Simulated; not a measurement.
# PrO6H6, a composed functional: a self-consistent calculation at fixed positions

Program: an electronic-structure code (development build), plane waves with its own PAW datasets. The system is an isolated atom, molecule or cluster in a periodic box.

## Input

Lengths are in Å, energies in eV and positions fractional. Keys for the starting density, mixing and convergence are left out.

```yaml
crystal:
  lattice:
    - [13.284186, 0.0, 0.0]
    - [0.0, 13.284186, 0.0]
    - [0.0, 0.0, 13.284186]
  atoms:
    - { symbol: Pr, position: [0.5, 0.5, 0.5] }
    - { symbol: O, position: [0.702050444, 0.5, 0.5] }
    - { symbol: H, position: [0.732914209, 0.5, 0.56624418] }
    - { symbol: O, position: [0.5, 0.702050444, 0.5] }
    - { symbol: H, position: [0.5, 0.732914209, 0.56624418] }
    - { symbol: O, position: [0.297949556, 0.5, 0.5] }
    - { symbol: H, position: [0.267085791, 0.5, 0.56624418] }
    - { symbol: O, position: [0.5, 0.297949556, 0.5] }
    - { symbol: H, position: [0.5, 0.267085791, 0.56624418] }
    - { symbol: O, position: [0.5, 0.5, 0.702050444] }
    - { symbol: H, position: [0.5, 0.56624418, 0.732914209] }
    - { symbol: O, position: [0.5, 0.5, 0.297949556] }
    - { symbol: H, position: [0.5, 0.56624418, 0.267085791] }
kpoints:
  mp_grid: { grid: [1, 1, 1], shift: [0.0, 0.0, 0.0] }
magnetization:
  spin_polarized: false
scf:
  occupations: { method: methfessel_paxton, width: 0.0144 }
  lower_state_search: "off"
hamiltonian:
  pseudopotentials: { kind: paw }
  xc:
    exchange: { pbe: { weight: 1.0, kappa: 0.872, mu: 0.2046 } }
    correlation: pbesol
basis:
  ecutwfc: 420
```

## Result

- Free energy: -10427.6639 eV per cell, -802.1280 eV per atom (its zero depends on the PAW datasets)
- Energy extrapolated to zero smearing: -10427.6627 eV per cell
- Valence electrons: 55
- k-points at the start of the run: 1
- Spin: not polarised

Electrons near each atom are the smooth valence density's integral over a sphere (radii in Å: Pr 1.40, O 0.95, H 0.66). The spheres may overlap, only waves up to 11 Å⁻¹ are summed, and the values aren't ionic charges.

| Atom | Electrons |
|---|---|
| Pr 1 | 10.01 |
| O 2 | 5.61 |
| H 3 | 1.04 |
| O 4 | 5.62 |
| H 5 | 1.04 |
| O 6 | 5.61 |
| H 7 | 1.04 |
| O 8 | 5.61 |
| H 9 | 1.04 |
| O 10 | 5.63 |
| H 11 | 1.04 |
| O 12 | 5.62 |
| H 13 | 1.04 |

Long-wave Fourier components of the smooth valence density, as its integral over the cell times exp(-iG·r), in electrons:

| h k l | d, Å | Re | Im |
|---|---|---|---|
| 0 0 1 | 13.284 | -43.2 | 1.19 |
| 0 1 0 | 13.284 | -43.3 | 0.60 |
| 1 0 0 | 13.284 | -43.4 | 0.00 |
| 0 1 1 | 9.393 | 32.2 | -0.84 |
| 0 1 -1 | 9.393 | 32.2 | 0.58 |
| 1 0 1 | 9.393 | 32.2 | -0.71 |
| 1 0 -1 | 9.393 | 32.2 | 0.71 |
| 1 1 0 | 9.393 | 32.2 | -0.58 |
| 1 -1 0 | 9.393 | 32.2 | 0.58 |
| 1 1 1 | 7.670 | -21.6 | 0.37 |
| 1 1 -1 | 7.670 | -21.6 | -0.13 |
| 1 -1 1 | 7.670 | -21.6 | 0.13 |
| 1 -1 -1 | 7.670 | -21.6 | -0.37 |
| 0 0 2 | 6.642 | 24.5 | -1.99 |

This state isn't known to be the ground state.
